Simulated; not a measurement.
# K2HgO2, r2SCANh: a self-consistent calculation at fixed positions

Program: an electronic-structure code (development build), plane waves with its own PAW datasets. The cell matches entry 1537420 of the Crystallography Open Database, at 0.981 times its volume per atom.

## Input

Lengths are in Å, energies in eV and positions fractional. Keys for the starting density, mixing and convergence are left out.

```yaml
crystal:
  lattice:
    - [0.0, 3.902711, 0.0]
    - [3.902711, 0.0, 0.0]
    - [1.951356, 1.951356, -6.89532]
  atoms:
    - { symbol: K, position: [0.331, 0.331, 0.338] }
    - { symbol: K, position: [0.669, 0.669, 0.662] }
    - { symbol: Hg, position: [0.0, 0.0, 0.0] }
    - { symbol: O, position: [0.141, 0.141, 0.718] }
    - { symbol: O, position: [0.859, 0.859, 0.282] }
kpoints:
  mp_grid: { grid: [3, 3, 2], shift: [0, 0, 0] }
magnetization:
  spin_polarized: false
scf:
  occupations: { method: fermi_dirac, width: 0.0902 }
hamiltonian:
  pseudopotentials: { kind: paw }
  xc: r2scanh
basis:
  ecutwfc: 500
```

## Result

The hybrid ran on the mesh above. Its free energy and density were then corrected to a 5×5×3 mesh, by adding the change that an r2SCAN run showed between the two meshes.

- Free energy: -18049.0623 eV per cell, -3609.8125 eV per atom (its zero depends on the PAW datasets)
- Valence electrons: 50
- k-points at the start of the run: 8
- Spin: not polarised

Electrons near each atom are the smooth valence density's integral over a sphere (radii in Å: K 1.40, Hg 1.40, O 0.95). The spheres may overlap, only waves up to 11 Å⁻¹ are summed, and the values aren't ionic charges.

| Atom | Electrons |
|---|---|
| K 1 | 7.88 |
| K 2 | 7.88 |
| Hg 3 | 18.95 |
| O 4 | 5.65 |
| O 5 | 5.65 |

Long-wave Fourier components of the smooth valence density, as its integral over the cell times exp(-iG·r), in electrons:

| h k l | d, Å | Re | Im |
|---|---|---|---|
| 0 0 1 | 6.895 | 7.41 | 0.00 |
| 0 1 1 | 3.755 | 15.2 | 0.00 |
| 1 0 1 | 3.755 | 15.2 | 0.00 |
| 0 1 0 | 3.755 | 15.2 | 0.00 |
| 1 0 0 | 3.755 | 15.2 | 0.00 |
| 0 0 2 | 3.448 | -0.65 | 0.00 |
| 0 1 2 | 2.975 | 14.4 | 0.00 |
| 0 1 -1 | 2.975 | 14.4 | 0.00 |
| 1 0 2 | 2.975 | 14.4 | 0.00 |
| 1 0 -1 | 2.975 | 14.4 | 0.00 |
| 1 1 1 | 2.760 | 29.4 | 0.00 |
| 1 -1 0 | 2.760 | 29.4 | 0.00 |
| 1 -1 1 | 2.562 | 4.57 | 0.00 |
| 1 -1 -1 | 2.562 | 4.57 | 0.00 |

This state isn't known to be the ground state.
